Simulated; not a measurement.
# Cs2CdCl4, PBE: a self-consistent calculation at fixed positions

Program: an electronic-structure code (development build), plane waves with its own PAW datasets. The cell matches entry 2310671 of the Crystallography Open Database, at 1.007 times its volume per atom.

## Input

Lengths are in Å, energies in eV and positions fractional. Keys for the starting density, mixing and convergence are left out.

```yaml
crystal:
  lattice:
    - [0.0, 5.271738, 0.0]
    - [5.271738, 0.0, 0.0]
    - [2.635869, 2.635869, -8.458835]
  atoms:
    - { symbol: Cs, position: [0.357, 0.357, 0.286] }
    - { symbol: Cs, position: [0.643, 0.643, 0.714] }
    - { symbol: Cd, position: [0.0, 0.0, 0.0] }
    - { symbol: Cl, position: [0.149, 0.149, 0.702] }
    - { symbol: Cl, position: [0.851, 0.851, 0.298] }
    - { symbol: Cl, position: [0.5, 0.0, 0.0] }
    - { symbol: Cl, position: [0.0, 0.5, 0.0] }
kpoints:
  mp_grid: { grid: [4, 4, 2], shift: [0.0, 0.0, 0.5] }
magnetization:
  spin_polarized: false
scf:
  occupations: { method: fermi_dirac, width: 0.0173 }
  lower_state_search: "off"
hamiltonian:
  pseudopotentials: { kind: paw }
  xc: pbe
basis:
  ecutwfc: 420
```

## Result

- Free energy: -23925.4654 eV per cell, -3417.9236 eV per atom (its zero depends on the PAW datasets)
- Energy extrapolated to zero smearing: -23925.4654 eV per cell
- Valence electrons: 66
- k-points at the start of the run: 10
- Spin: not polarised

Electrons near each atom are the smooth valence density's integral over a sphere (radii in Å: Cs 1.40, Cd 1.40, Cl 1.28). The spheres may overlap, only waves up to 11 Å⁻¹ are summed, and the values aren't ionic charges.

| Atom | Electrons |
|---|---|
| Cs 1 | 6.68 |
| Cs 2 | 6.68 |
| Cd 3 | 18.66 |
| Cl 4 | 6.22 |
| Cl 5 | 6.22 |
| Cl 6 | 6.24 |
| Cl 7 | 6.24 |

Long-wave Fourier components of the smooth valence density, as its integral over the cell times exp(-iG·r), in electrons:

| h k l | d, Å | Re | Im |
|---|---|---|---|
| 0 0 1 | 8.459 | 24.5 | 0.00 |
| 0 1 0 | 5.033 | 16.3 | 0.00 |
| 0 1 1 | 5.033 | 16.3 | 0.00 |
| 1 0 0 | 5.033 | 16.3 | 0.00 |
| 1 0 1 | 5.033 | 16.3 | 0.00 |
| 0 0 2 | 4.229 | 8.63 | 0.00 |
| 0 1 2 | 3.851 | 14.5 | 0.00 |
| 0 1 -1 | 3.851 | 14.5 | 0.00 |
| 1 0 2 | 3.851 | 14.5 | 0.00 |
| 1 0 -1 | 3.851 | 14.5 | 0.00 |
| 1 1 1 | 3.728 | 23.7 | 0.00 |
| 1 -1 0 | 3.728 | 23.7 | 0.00 |
| 1 1 0 | 3.411 | 1.90 | 0.00 |
| 1 1 2 | 3.411 | 1.90 | 0.00 |

This state isn't known to be the ground state.
